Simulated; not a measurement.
# TmPd3, a composed functional: a self-consistent calculation at fixed positions

Program: an electronic-structure code (development build), plane waves with its own PAW datasets. The cell is a known structure type with other elements put in, at an estimated volume. It was generated, and needn't be a real material.

## Input

Lengths are in Å, energies in eV and positions fractional. Keys for the starting density, mixing and convergence are left out.

```yaml
crystal:
  lattice:
    - [4.003035, 0.0, 0.0]
    - [0.0, 4.003035, 0.0]
    - [0.0, 0.0, 4.003035]
  atoms:
    - { symbol: Tm, position: [0.0, 0.0, 0.0] }
    - { symbol: Pd, position: [0.0, 0.5, 0.5] }
    - { symbol: Pd, position: [0.5, 0.0, 0.5] }
    - { symbol: Pd, position: [0.5, 0.5, 0.0] }
kpoints:
  mp_grid: { grid: [5, 5, 5], shift: [0.5, 0.5, 0.5] }
magnetization:
  spin_polarized: false
scf:
  occupations: { method: fermi_dirac }
  lower_state_search: standard
hamiltonian:
  pseudopotentials: { kind: paw }
  xc: { exchange: r2scan, correlation: pbe }
basis:
  ecutwfc: 500
```

## Result

- Free energy: -33878.5381 eV per cell, -8469.6345 eV per atom (its zero depends on the PAW datasets)
- Energy extrapolated to zero smearing: -33878.3537 eV per cell
- Valence electrons: 77
- k-points at the start of the run: 63 (the crystal's symmetry wasn't imposed)
- Spin: not polarised

Electrons near each atom are the smooth valence density's integral over a sphere (radii in Å: Tm 1.40, Pd 1.40). The spheres may overlap, only waves up to 11 Å⁻¹ are summed, and the values aren't ionic charges.

| Atom | Electrons |
|---|---|
| Tm 1 | 21.09 |
| Pd 2 | 17.46 |
| Pd 3 | 17.46 |
| Pd 4 | 17.46 |

Long-wave Fourier components of the smooth valence density, as its integral over the cell times exp(-iG·r), in electrons:

| h k l | d, Å | Re | Im |
|---|---|---|---|
| 0 0 1 | 4.003 | 4.09 | 0.00 |
| 0 1 0 | 4.003 | 4.09 | 0.00 |
| 1 0 0 | 4.003 | 4.09 | 0.00 |
| 0 1 1 | 2.831 | 4.05 | 0.00 |
| 0 1 -1 | 2.831 | 4.05 | 0.00 |
| 1 0 1 | 2.831 | 4.05 | 0.00 |
| 1 0 -1 | 2.831 | 4.05 | 0.00 |
| 1 1 0 | 2.831 | 4.05 | 0.00 |
| 1 -1 0 | 2.831 | 4.05 | 0.00 |
| 1 1 1 | 2.311 | 40.2 | 0.00 |
| 1 1 -1 | 2.311 | 40.2 | 0.00 |
| 1 -1 1 | 2.311 | 40.2 | 0.00 |
| 1 -1 -1 | 2.311 | 40.2 | 0.00 |
| 0 0 2 | 2.002 | 33.9 | 0.00 |

This state isn't known to be the ground state.
